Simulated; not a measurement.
# Re4Hf2, a composed functional: a self-consistent calculation at fixed positions

Program: an electronic-structure code (development build), plane waves with its own PAW datasets. The cell is a known structure type with other elements put in, at an estimated volume. It was generated, and needn't be a real material.

## Input

Lengths are in Å, energies in eV and positions fractional. Keys for the starting density, mixing and convergence are left out.

```yaml
crystal:
  lattice:
    - [0.0, 3.723208, 3.723208]
    - [3.723208, 0.0, 3.723208]
    - [3.723208, 3.723208, 0.0]
  atoms:
    - { symbol: Re, position: [0.625, 0.625, 0.625] }
    - { symbol: Re, position: [0.125, 0.625, 0.625] }
    - { symbol: Re, position: [0.625, 0.625, 0.125] }
    - { symbol: Re, position: [0.625, 0.125, 0.625] }
    - { symbol: Hf, position: [0.0, 0.0, 0.0] }
    - { symbol: Hf, position: [0.25, 0.25, 0.25] }
kpoints:
  mp_grid: { grid: [4, 4, 4], shift: [0.0, 0.0, 0.0] }
magnetization:
  spin_polarized: false
scf:
  occupations: { method: methfessel_paxton, width: 0.0262 }
  lower_state_search: "off"
hamiltonian:
  pseudopotentials: { kind: paw }
  xc: { exchange: pbe, correlation: vwn5 }
basis:
  ecutwfc: 420
```

## Result

- Free energy: -75437.6777 eV per cell, -12572.9463 eV per atom (its zero depends on the PAW datasets)
- Energy extrapolated to zero smearing: -75437.6778 eV per cell
- Valence electrons: 112
- k-points at the start of the run: 8
- Spin: not polarised

Electrons near each atom are the smooth valence density's integral over a sphere (radii in Å: Re 1.40, Hf 1.40). The spheres may overlap, only waves up to 11 Å⁻¹ are summed, and the values aren't ionic charges.

| Atom | Electrons |
|---|---|
| Re 1 | 14.00 |
| Re 2 | 14.00 |
| Re 3 | 14.00 |
| Re 4 | 14.00 |
| Hf 5 | 23.99 |
| Hf 6 | 23.99 |

Long-wave Fourier components of the smooth valence density, as its integral over the cell times exp(-iG·r), in electrons:

| h k l | d, Å | Re | Im |
|---|---|---|---|
| 0 0 1 | 4.299 | 5.33 | -5.33 |
| 0 1 0 | 4.299 | 5.33 | -5.33 |
| 1 0 0 | 4.299 | 5.33 | -5.33 |
| 1 1 1 | 4.299 | 5.33 | 5.33 |
| 0 1 -1 | 2.633 | 31.6 | 0.00 |
| 1 0 -1 | 2.633 | 31.6 | 0.00 |
| 1 1 2 | 2.633 | 31.6 | 0.00 |
| 1 2 1 | 2.633 | 31.6 | 0.00 |
| 1 -1 0 | 2.633 | 31.6 | 0.00 |
| 2 1 1 | 2.633 | 31.6 | 0.00 |
| 0 1 2 | 2.245 | 21.6 | 21.6 |
| 0 2 1 | 2.245 | 21.6 | 21.6 |
| 1 0 2 | 2.245 | 21.6 | 21.6 |
| 1 1 -1 | 2.245 | 21.6 | -21.6 |

This state isn't known to be the ground state.
